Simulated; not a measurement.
# Te2Sc6Rh, a composed functional: a self-consistent calculation at fixed positions

Program: an electronic-structure code (development build), plane waves with its own PAW datasets. The cell is a crystal's, with a point defect. It was generated, and needn't be a real material.

## Input

Lengths are in Å, energies in eV and positions fractional. Keys for the starting density, mixing and convergence are left out.

```yaml
crystal:
  lattice:
    - [3.923112, 6.590761, 0.004505]
    - [-3.747382, 6.489303, -0.105076]
    - [0.054491, -0.028874, 3.621365]
  atoms:
    - { symbol: Te, position: [0.235, 0.795175, 0.010728] }
    - { symbol: Sc, position: [0.746965, 0.99576, 0.010072] }
    - { symbol: Sc, position: [0.015862, 0.268724, 0.056428] }
    - { symbol: Sc, position: [0.636042, 0.396132, 0.43116] }
    - { symbol: Sc, position: [0.348682, 0.043905, 0.470548] }
    - { symbol: Sc, position: [0.007327, 0.599324, 0.431966] }
    - { symbol: Rh, position: [0.024747, 0.971414, 0.455917] }
    - { symbol: Te, position: [0.320925, 0.354077, 0.080706] }
    - { symbol: Sc, position: [0.663191, 0.686033, 0.058856] }
kpoints:
  mp_grid: { grid: [2, 2, 3], shift: [0, 0, 0] }
magnetization:
  spin_polarized: false
scf:
  occupations: { method: fermi_dirac }
hamiltonian:
  pseudopotentials: { kind: paw }
  xc:
    exchange: hjs_pbesol
    correlation: pbesol
    exx: { coeff: 0.236, omega: 0.245 }
basis:
  ecutwfc: 420
```

## Result

The hybrid ran on the mesh above. Its free energy and density were then corrected to a 3×3×5 mesh, by adding the change that a PBEsol run showed between the two meshes.

- Free energy: -32918.8625 eV per cell, -3657.6514 eV per atom (its zero depends on the PAW datasets)
- Valence electrons: 115
- k-points at the start of the run: 8
- Spin: not polarised

Electrons near each atom are the smooth valence density's integral over a sphere (radii in Å: Te 1.40, Sc 1.40, Rh 1.40). The spheres may overlap, only waves up to 11 Å⁻¹ are summed, and the values aren't ionic charges.

| Atom | Electrons |
|---|---|
| Te 1 | 14.68 |
| Sc 2 | 9.61 |
| Sc 3 | 9.80 |
| Sc 4 | 9.52 |
| Sc 5 | 9.73 |
| Sc 6 | 9.76 |
| Rh 7 | 16.99 |
| Te 8 | 14.50 |
| Sc 9 | 9.74 |

Long-wave Fourier components of the smooth valence density, as its integral over the cell times exp(-iG·r), in electrons:

| h k l | d, Å | Re | Im |
|---|---|---|---|
| 1 0 0 | 6.692 | 12.7 | -13.2 |
| 1 1 0 | 6.538 | 8.99 | 0.62 |
| 0 1 0 | 6.537 | 9.03 | 1.80 |
| 2 1 0 | 3.834 | 10.7 | -1.78 |
| 1 -1 0 | 3.833 | 11.6 | -8.60 |
| 1 2 0 | 3.746 | 16.5 | 5.35 |
| 0 0 1 | 3.620 | 8.94 | -22.5 |
| 2 0 0 | 3.346 | -5.13 | -6.05 |
| 2 2 0 | 3.269 | 9.21 | -5.36 |
| 0 2 0 | 3.268 | 4.79 | 12.9 |
| 0 1 -1 | 3.212 | -3.40 | -1.45 |
| 1 0 1 | 3.208 | -11.4 | -6.06 |
| 1 1 -1 | 3.189 | -7.25 | 1.90 |
| 1 0 -1 | 3.161 | -6.71 | -1.24 |

This state isn't known to be the ground state.
